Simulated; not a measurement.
# Ag2Ce2, PBE: a self-consistent calculation at fixed positions

Program: an electronic-structure code (development build), plane waves with its own PAW datasets. The cell matches entry 1509185 of the Crystallography Open Database, at 1.012 times its volume per atom.

## Input

Lengths are in Å, energies in eV and positions fractional. Keys for the starting density, mixing and convergence are left out.

```yaml
crystal:
  lattice:
    - [3.81509427, 0.0, 0.0]
    - [0.0, 3.81509427, 0.0]
    - [0.0, 0.0, 7.63018853]
  atoms:
    - { symbol: Ag, position: [0.0, 0.0, 0.0] }
    - { symbol: Ag, position: [0.0, 0.0, 0.5] }
    - { symbol: Ce, position: [0.5, 0.5, 0.25] }
    - { symbol: Ce, position: [0.5, 0.5, 0.75] }
kpoints:
  mp_grid: { grid: [5, 5, 3], shift: [0.5, 0.5, 0.0] }
magnetization:
  spin_polarized: true
scf:
  occupations: { method: fermi_dirac }
hamiltonian:
  pseudopotentials: { kind: paw }
  xc: pbe
basis:
  ecutwfc: 420
```

## Result

- Free energy: -28332.7566 eV per cell, -7083.1891 eV per atom (its zero depends on the PAW datasets)
- Energy extrapolated to zero smearing: -28332.4903 eV per cell
- Valence electrons: 62
- k-points at the start of the run: 12
- Spin: collinear
- Total spin moment of the cell: about 2.3 μB

Electrons near each atom are the smooth valence density's integral over a sphere (radii in Å: Ag 1.40, Ce 1.40). The spheres may overlap, only waves up to 11 Å⁻¹ are summed, and the values aren't ionic charges. The spin moments are the program's own, from other spheres that don't overlap.

| Atom | Electrons | Spin moment, μB |
|---|---|---|
| Ag 1 | 18.06 | 0.02 |
| Ag 2 | 18.06 | 0.02 |
| Ce 3 | 9.27 | 1.00 |
| Ce 4 | 9.27 | 1.00 |

Long-wave Fourier components of the smooth valence density, as its integral over the cell times exp(-iG·r), in electrons:

| h k l | d, Å | Re | Im |
|---|---|---|---|
| 0 1 0 | 3.815 | 16.6 | 0.00 |
| 1 0 0 | 3.815 | 16.6 | 0.00 |
| 0 0 2 | 3.815 | 16.6 | 0.00 |
| 1 1 0 | 2.698 | 30.6 | 0.00 |
| 1 -1 0 | 2.698 | 30.6 | 0.00 |
| 0 1 2 | 2.698 | 30.6 | 0.00 |
| 0 1 -2 | 2.698 | 30.6 | 0.00 |
| 1 0 2 | 2.698 | 30.6 | 0.00 |
| 1 0 -2 | 2.698 | 30.6 | 0.00 |
| 1 1 2 | 2.203 | 14.0 | 0.00 |
| 1 1 -2 | 2.203 | 14.0 | 0.00 |
| 1 -1 2 | 2.203 | 14.0 | 0.00 |
| 1 -1 -2 | 2.203 | 14.0 | 0.00 |
| 0 2 0 | 1.907 | 18.0 | 0.00 |

This state isn't known to be the ground state. An open f shell has many self-consistent states, and a run often ends in a higher one.
